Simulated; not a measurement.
# YbGe2Pd2, r2SCAN +U: a self-consistent calculation at fixed positions

Program: an electronic-structure code (development build), plane waves with its own PAW datasets. The cell matches entry 1540945 of the Crystallography Open Database, at 1.045 times its volume per atom.

## Input

Lengths are in Å, energies in eV and positions fractional. Keys for the starting density, mixing and convergence are left out.

```yaml
crystal:
  lattice:
    - [-2.17349109, 2.17349109, 5.07389753]
    - [2.17349109, -2.17349109, 5.07389753]
    - [2.17349109, 2.17349109, -5.07389753]
  atoms:
    - { symbol: Yb, position: [0.0, 0.0, 0.0] }
    - { symbol: Ge, position: [0.375, 0.375, 0.0] }
    - { symbol: Ge, position: [0.625, 0.625, 0.0] }
    - { symbol: Pd, position: [0.75, 0.25, 0.5] }
    - { symbol: Pd, position: [0.25, 0.75, 0.5] }
kpoints:
  mp_grid: { grid: [5, 5, 6], shift: [0.5, 0.5, 0.0] }
magnetization:
  spin_polarized: false
scf:
  occupations: { method: gaussian, width: 0.1941 }
hamiltonian:
  pseudopotentials: { kind: paw }
  xc: r2scan
  hubbard:
    projectors: all-electron-ortho-atomic
    sites:
      - { species: Pd, l: d, u_eff: 3.63 }
      - { species: Yb, l: f, u_eff: 6.62 }
basis:
  ecutwfc: 500
```

## Result

- Free energy: -36384.3323 eV per cell, -7276.8665 eV per atom (its zero depends on the PAW datasets)
- Energy extrapolated to zero smearing: -36384.3056 eV per cell
- Valence electrons: 88
- k-points at the start of the run: 48
- Spin: not polarised

Electrons near each atom are the smooth valence density's integral over a sphere (radii in Å: Yb 1.40, Ge 1.40, Pd 1.40). The spheres may overlap, only waves up to 11 Å⁻¹ are summed, and the values aren't ionic charges.

| Atom | Electrons |
|---|---|
| Yb 1 | 22.06 |
| Ge 2 | 13.11 |
| Ge 3 | 13.11 |
| Pd 4 | 17.54 |
| Pd 5 | 17.54 |

Eigenvalues of the Hubbard occupation matrices (for one spin):

- Yb 1 4f: 0.99 0.99 1.00 1.00 1.00 1.00 1.00
- Pd 4 4d: 0.93 0.93 0.93 0.96 0.96
- Pd 5 4d: 0.93 0.93 0.93 0.96 0.96

Long-wave Fourier components of the smooth valence density, as its integral over the cell times exp(-iG·r), in electrons:

| h k l | d, Å | Re | Im |
|---|---|---|---|
| 1 1 -1 | 5.074 | -10.2 | 0.00 |
| 0 1 0 | 3.996 | 3.25 | 0.00 |
| 0 1 -1 | 3.996 | 3.25 | 0.00 |
| 1 0 0 | 3.996 | 3.25 | 0.00 |
| 1 0 -1 | 3.996 | 3.25 | 0.00 |
| 0 0 1 | 3.074 | 12.4 | 0.00 |
| 1 -1 0 | 3.074 | 12.4 | 0.00 |
| 1 2 -2 | 2.670 | 28.0 | 0.00 |
| 1 2 -1 | 2.670 | 28.0 | 0.00 |
| 2 1 -2 | 2.670 | 28.0 | 0.00 |
| 2 1 -1 | 2.670 | 28.0 | 0.00 |
| 0 2 -1 | 2.629 | 36.1 | 0.00 |
| 1 1 0 | 2.629 | 36.1 | 0.00 |
| 1 1 -2 | 2.629 | 36.1 | 0.00 |

This state isn't known to be the ground state.
